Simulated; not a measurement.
# N2Mn4, RPBE: a self-consistent calculation at fixed positions

Program: an electronic-structure code (development build), plane waves with its own PAW datasets. The cell is a known structure type with other elements put in, at an estimated volume. It was generated, and needn't be a real material.

## Input

Lengths are in Å, energies in eV and positions fractional. Keys for the starting density, mixing and convergence are left out.

```yaml
crystal:
  lattice:
    - [2.718054, 0.0, 0.0]
    - [0.0, 4.707228, 0.0]
    - [0.0, 0.0, 4.343175]
  atoms:
    - { symbol: "N", position: [0.0, 0.0, 0.0] }
    - { symbol: "N", position: [0.5, 0.5, 0.5] }
    - { symbol: Mn, position: [0.0, 0.351, 0.242], spin: 4.5 }
    - { symbol: Mn, position: [0.5, 0.149, 0.742], spin: 4.5 }
    - { symbol: Mn, position: [0.0, 0.649, 0.758], spin: 4.5 }
    - { symbol: Mn, position: [0.5, 0.851, 0.258], spin: 4.5 }
kpoints:
  mp_grid: { grid: [7, 4, 4], shift: [0.0, 0.0, 0.5] }
magnetization:
  spin_polarized: true
scf:
  occupations: { method: fermi_dirac }
hamiltonian:
  pseudopotentials: { kind: paw }
  xc: rpbe
basis:
  ecutwfc: 420
```

## Result

- Free energy: -16386.1393 eV per cell, -2731.0232 eV per atom (its zero depends on the PAW datasets)
- Energy extrapolated to zero smearing: -16386.0653 eV per cell
- Valence electrons: 70
- k-points at the start of the run: 24
- Spin: collinear
- Total spin moment of the cell: about 7.5 μB

Electrons near each atom are the smooth valence density's integral over a sphere (radii in Å: N 1.02, Mn 1.40). The spheres may overlap, only waves up to 11 Å⁻¹ are summed, and the values aren't ionic charges. The spin moments are the program's own, from other spheres that don't overlap.

| Atom | Electrons | Spin moment, μB |
|---|---|---|
| N 1 | 5.27 | -0.09 |
| N 2 | 5.27 | -0.09 |
| Mn 3 | 15.55 | 1.70 |
| Mn 4 | 15.55 | 1.70 |
| Mn 5 | 15.55 | 1.70 |
| Mn 6 | 15.55 | 1.70 |

Long-wave Fourier components of the smooth valence density, as the integral over the cell of the density times exp(-iG·r), in electrons:

| h k l | d, Å | Re | Im |
|---|---|---|---|
| 0 1 1 | 3.192 | 5.53 | 0.00 |
| 0 1 -1 | 3.192 | 5.53 | 0.00 |
| 1 1 0 | 2.354 | -15.5 | 0.00 |
| 1 -1 0 | 2.354 | -15.5 | 0.00 |
| 0 2 0 | 2.354 | -5.06 | 0.00 |
| 1 0 1 | 2.304 | 6.82 | 0.00 |
| 1 0 -1 | 2.304 | 6.82 | 0.00 |
| 0 0 2 | 2.172 | -27.5 | 0.00 |
| 1 1 1 | 2.069 | -24.9 | 0.00 |
| 1 1 -1 | 2.069 | 24.9 | 0.00 |
| 1 -1 1 | 2.069 | 24.9 | 0.00 |
| 1 -1 -1 | 2.069 | -24.9 | 0.00 |
| 0 2 1 | 2.069 | 29.5 | 0.00 |
| 0 2 -1 | 2.069 | -29.5 | 0.00 |

This state isn't known to be the ground state.
